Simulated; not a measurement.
# S8Bi6, PBE: a self-consistent calculation at fixed positions

Program: an electronic-structure code (development build), plane waves with its own PAW datasets. The cell is a known structure type with other elements put in, at an estimated volume. It was generated, and needn't be a real material.

## Input

Lengths are in Å, energies in eV and positions fractional. Keys for the starting density, mixing and convergence are left out.

```yaml
crystal:
  lattice:
    - [-4.277783, 4.277783, 4.277783]
    - [4.277783, -4.277783, 4.277783]
    - [4.277783, 4.277783, -4.277783]
  atoms:
    - { symbol: S, position: [0.166, 0.166, 0.166] }
    - { symbol: S, position: [0.834, 0.5, 0.0] }
    - { symbol: S, position: [0.5, 0.0, 0.334] }
    - { symbol: S, position: [0.0, 0.834, 0.5] }
    - { symbol: S, position: [0.334, 0.5, 0.0] }
    - { symbol: S, position: [0.666, 0.666, 0.666] }
    - { symbol: S, position: [0.0, 0.334, 0.5] }
    - { symbol: S, position: [0.5, 0.0, 0.834] }
    - { symbol: Bi, position: [0.25, 0.625, 0.375] }
    - { symbol: Bi, position: [0.375, 0.25, 0.625] }
    - { symbol: Bi, position: [0.75, 0.875, 0.125] }
    - { symbol: Bi, position: [0.125, 0.75, 0.875] }
    - { symbol: Bi, position: [0.625, 0.375, 0.25] }
    - { symbol: Bi, position: [0.875, 0.125, 0.75] }
kpoints:
  mp_grid: { grid: [3, 3, 3], shift: [0.0, 0.0, 0.0] }
magnetization:
  spin_polarized: false
scf:
  occupations: { method: fermi_dirac }
  lower_state_search: "off"
hamiltonian:
  pseudopotentials: { kind: paw }
  xc: pbe
basis:
  ecutwfc: 420
```

## Result

- Free energy: -81597.8417 eV per cell, -5828.4173 eV per atom (its zero depends on the PAW datasets)
- Energy extrapolated to zero smearing: -81597.7137 eV per cell
- Valence electrons: 138
- k-points at the start of the run: 4
- Spin: not polarised

Electrons near each atom are the smooth valence density's integral over a sphere (radii in Å: S 1.32, Bi 1.40). The spheres may overlap, only waves up to 11 Å⁻¹ are summed, and the values aren't ionic charges.

| Atom | Electrons |
|---|---|
| S 1 | 5.25 |
| S 2 | 5.25 |
| S 3 | 5.25 |
| S 4 | 5.25 |
| S 5 | 5.25 |
| S 6 | 5.25 |
| S 7 | 5.25 |
| S 8 | 5.25 |
| Bi 9 | 12.60 |
| Bi 10 | 12.60 |
| Bi 11 | 12.60 |
| Bi 12 | 12.60 |
| Bi 13 | 12.60 |
| Bi 14 | 12.60 |

Long-wave Fourier components of the smooth valence density, as its integral over the cell times exp(-iG·r), in electrons:

| h k l | d, Å | Re | Im |
|---|---|---|---|
| 0 1 1 | 3.493 | 8.24 | 19.8 |
| 0 1 -2 | 3.493 | 8.24 | 19.8 |
| 0 2 -1 | 3.493 | -8.24 | 19.8 |
| 1 0 1 | 3.493 | 8.24 | 19.8 |
| 1 0 -2 | 3.493 | -8.24 | -19.8 |
| 1 1 0 | 3.493 | 8.24 | 19.8 |
| 1 1 -2 | 3.493 | -8.24 | -19.8 |
| 1 -2 0 | 3.493 | 8.24 | 19.8 |
| 1 -2 1 | 3.493 | -8.24 | -19.8 |
| 2 0 -1 | 3.493 | 8.24 | -19.8 |
| 2 -1 0 | 3.493 | -8.24 | 19.8 |
| 2 -1 -1 | 3.493 | -8.24 | 19.8 |
| 0 0 2 | 3.025 | -10.4 | 0.00 |
| 0 2 0 | 3.025 | -10.4 | 0.00 |

This state isn't known to be the ground state.
